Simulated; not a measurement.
# NC2H5, LC-ωPBE: a self-consistent calculation at fixed positions

Program: an electronic-structure code (development build), plane waves with its own PAW datasets. The system is an isolated atom, molecule or cluster in a periodic box.

## Input

Lengths are in Å, energies in eV and positions fractional. Keys for the starting density, mixing and convergence are left out.

```yaml
crystal:
  lattice:
    - [11.850296, 0.0, 0.0]
    - [0.0, 12.210369, 0.0]
    - [0.0, 0.0, 12.977461]
  atoms:
    - { symbol: "N", position: [0.528932002, 0.556592595, 0.503635104] }
    - { symbol: C, position: [0.563586058, 0.543724958, 0.592892386] }
    - { symbol: C, position: [0.485771908, 0.45465938, 0.447400576] }
    - { symbol: H, position: [0.554441238, 0.465194301, 0.63210386] }
    - { symbol: H, position: [0.599407293, 0.611220431, 0.634201018] }
    - { symbol: H, position: [0.400592707, 0.441820527, 0.476069506] }
    - { symbol: H, position: [0.536774601, 0.388779569, 0.45957231] }
    - { symbol: H, position: [0.479902903, 0.477334017, 0.365798982] }
kpoints:
  mp_grid: { grid: [1, 1, 1], shift: [0, 0, 0] }
magnetization:
  spin_polarized: false
scf:
  occupations: { method: fermi_dirac }
hamiltonian:
  pseudopotentials: { kind: paw }
  xc: lc_wpbe
basis:
  ecutwfc: 420
```

## Result

- Free energy: -967.4035 eV per cell, -120.9254 eV per atom (its zero depends on the PAW datasets)
- Valence electrons: 18
- k-points at the start of the run: 1
- Spin: not polarised

Electrons near each atom are the smooth valence density's integral over a sphere (radii in Å: N 1.02, C 1.06, H 0.66). The spheres may overlap, only waves up to 11 Å⁻¹ are summed, and the values aren't ionic charges.

| Atom | Electrons |
|---|---|
| N 1 | 5.40 |
| C 2 | 4.92 |
| C 3 | 4.67 |
| H 4 | 0.88 |
| H 5 | 0.90 |
| H 6 | 0.88 |
| H 7 | 0.97 |
| H 8 | 0.87 |

Long-wave Fourier components of the smooth valence density, as its integral over the cell times exp(-iG·r), in electrons:

| h k l | d, Å | Re | Im |
|---|---|---|---|
| 0 0 1 | 12.977 | -15.7 | 1.24 |
| 0 1 0 | 12.210 | -16.3 | 1.11 |
| 1 0 0 | 11.850 | -16.6 | 2.46 |
| 0 1 1 | 8.893 | 12.7 | -1.99 |
| 0 1 -1 | 8.893 | 15.7 | 0.17 |
| 1 0 1 | 8.751 | 12.9 | -2.85 |
| 1 0 -1 | 8.751 | 16.2 | -1.03 |
| 1 1 0 | 8.504 | 13.9 | -3.10 |
| 1 -1 0 | 8.504 | 16.2 | -1.21 |
| 1 1 1 | 7.113 | -9.40 | 2.95 |
| 1 1 -1 | 7.113 | -15.0 | 2.06 |
| 1 -1 1 | 7.113 | -14.0 | 2.06 |
| 1 -1 -1 | 7.113 | -14.3 | -0.25 |
| 0 0 2 | 6.489 | 10.3 | -1.35 |

This state isn't known to be the ground state.
